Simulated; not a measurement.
# Ni2SnGe, PBE: a self-consistent calculation at fixed positions

Program: an electronic-structure code (development build), plane waves with its own PAW datasets. The cell is a known structure type with other elements put in, then strained and with its atoms displaced. It was generated, and needn't be a real material.

## Input

Lengths are in Å, energies in eV and positions fractional. Keys for the starting density, mixing and convergence are left out.

```yaml
crystal:
  lattice:
    - [-0.03873, 3.142835, 3.076416]
    - [3.131104, -0.043232, 3.080918]
    - [3.117333, 3.133567, -0.029461]
  atoms:
    - { symbol: Ni, position: [0.331417, 0.116518, 0.193581] }
    - { symbol: Ni, position: [0.716978, 0.842631, 0.657048] }
    - { symbol: Sn, position: [0.998213, 0.95111, 0.938104] }
    - { symbol: Ge, position: [0.612084, 0.435409, 0.500999] }
kpoints:
  mp_grid: { grid: [5, 5, 5], shift: [0.0, 0.5, 0.5] }
magnetization:
  spin_polarized: false
scf:
  occupations: { method: fermi_dirac }
  lower_state_search: "off"
hamiltonian:
  pseudopotentials: { kind: paw }
  xc: pbe
basis:
  ecutwfc: 420
```

## Result

- Free energy: -21997.9286 eV per cell, -5499.4822 eV per atom (its zero depends on the PAW datasets)
- Energy extrapolated to zero smearing: -21997.8896 eV per cell
- Valence electrons: 64
- k-points at the start of the run: 63
- Spin: not polarised

Electrons near each atom are the smooth valence density's integral over a sphere (radii in Å: Ni 1.38, Sn 1.40, Ge 1.40). The spheres may overlap, only waves up to 11 Å⁻¹ are summed, and the values aren't ionic charges.

| Atom | Electrons |
|---|---|
| Ni 1 | 17.76 |
| Ni 2 | 17.94 |
| Sn 3 | 12.53 |
| Ge 4 | 13.22 |

Long-wave Fourier components of the smooth valence density, as its integral over the cell times exp(-iG·r), in electrons:

| h k l | d, Å | Re | Im |
|---|---|---|---|
| 0 1 0 | 3.639 | 18.4 | 1.11 |
| 1 0 0 | 3.633 | -9.02 | 8.58 |
| 0 0 1 | 3.619 | -4.96 | 2.09 |
| 1 1 1 | 3.574 | -9.22 | 6.22 |
| 1 0 1 | 3.159 | -8.26 | -10.9 |
| 0 1 1 | 3.143 | -3.43 | -3.68 |
| 1 1 0 | 3.093 | -8.66 | 0.38 |
| 1 -1 0 | 2.247 | 19.8 | -11.9 |
| 0 1 -1 | 2.222 | 27.7 | -2.50 |
| 1 0 -1 | 2.214 | 29.4 | -20.1 |
| 1 1 2 | 2.210 | 23.9 | 20.7 |
| 2 1 1 | 2.198 | 30.0 | 3.69 |
| 1 2 1 | 2.196 | 21.9 | 12.9 |
| 1 -1 1 | 1.914 | -16.5 | 3.23 |

This state isn't known to be the ground state.
